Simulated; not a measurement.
# Rb3Sb, PBE: a self-consistent calculation at fixed positions

Program: an electronic-structure code (development build), plane waves with its own PAW datasets. The cell is a known structure type with other elements put in, at an estimated volume. It was generated, and needn't be a real material.

## Input

Lengths are in Å, energies in eV and positions fractional. Keys for the starting density, mixing and convergence are left out.

```yaml
crystal:
  lattice:
    - [0.0, 4.476824, 4.476824]
    - [4.476824, 0.0, 4.476824]
    - [4.476824, 4.476824, 0.0]
  atoms:
    - { symbol: Rb, position: [0.5, 0.5, 0.5] }
    - { symbol: Rb, position: [0.75, 0.75, 0.75] }
    - { symbol: Sb, position: [0.0, 0.0, 0.0] }
    - { symbol: Rb, position: [0.25, 0.25, 0.25] }
kpoints:
  mp_grid: { grid: [4, 4, 4], shift: [0.0, 0.0, 0.0] }
magnetization:
  spin_polarized: false
scf:
  occupations: { method: fermi_dirac }
  lower_state_search: "off"
hamiltonian:
  pseudopotentials: { kind: paw }
  xc: pbe
basis:
  ecutwfc: 420
```

## Result

- Free energy: -16287.8667 eV per cell, -4071.9667 eV per atom (its zero depends on the PAW datasets)
- Energy extrapolated to zero smearing: -16287.8610 eV per cell
- Valence electrons: 42
- k-points at the start of the run: 8
- Spin: not polarised

Electrons near each atom are the smooth valence density's integral over a sphere (radii in Å: Rb 1.40, Sb 1.40). The spheres may overlap, only waves up to 11 Å⁻¹ are summed, and the values aren't ionic charges.

| Atom | Electrons |
|---|---|
| Rb 1 | 7.45 |
| Rb 2 | 7.46 |
| Sb 3 | 13.03 |
| Rb 4 | 7.46 |

Long-wave Fourier components of the smooth valence density, as its integral over the cell times exp(-iG·r), in electrons:

| h k l | d, Å | Re | Im |
|---|---|---|---|
| 0 0 1 | 5.169 | 6.05 | 0.00 |
| 0 1 0 | 5.169 | 6.05 | 0.00 |
| 1 0 0 | 5.169 | 6.05 | 0.00 |
| 1 1 1 | 5.169 | 6.05 | 0.00 |
| 0 1 1 | 4.477 | 5.62 | 0.00 |
| 1 0 1 | 4.477 | 5.62 | 0.00 |
| 1 1 0 | 4.477 | 5.62 | 0.00 |
| 0 1 -1 | 3.166 | 22.5 | 0.00 |
| 1 0 -1 | 3.166 | 22.5 | 0.00 |
| 1 1 2 | 3.166 | 22.5 | 0.00 |
| 1 -1 0 | 3.166 | 22.5 | 0.00 |
| 1 2 1 | 3.166 | 22.5 | 0.00 |
| 2 1 1 | 3.166 | 22.5 | 0.00 |
| 0 1 2 | 2.700 | 4.30 | 0.00 |

This state isn't known to be the ground state.
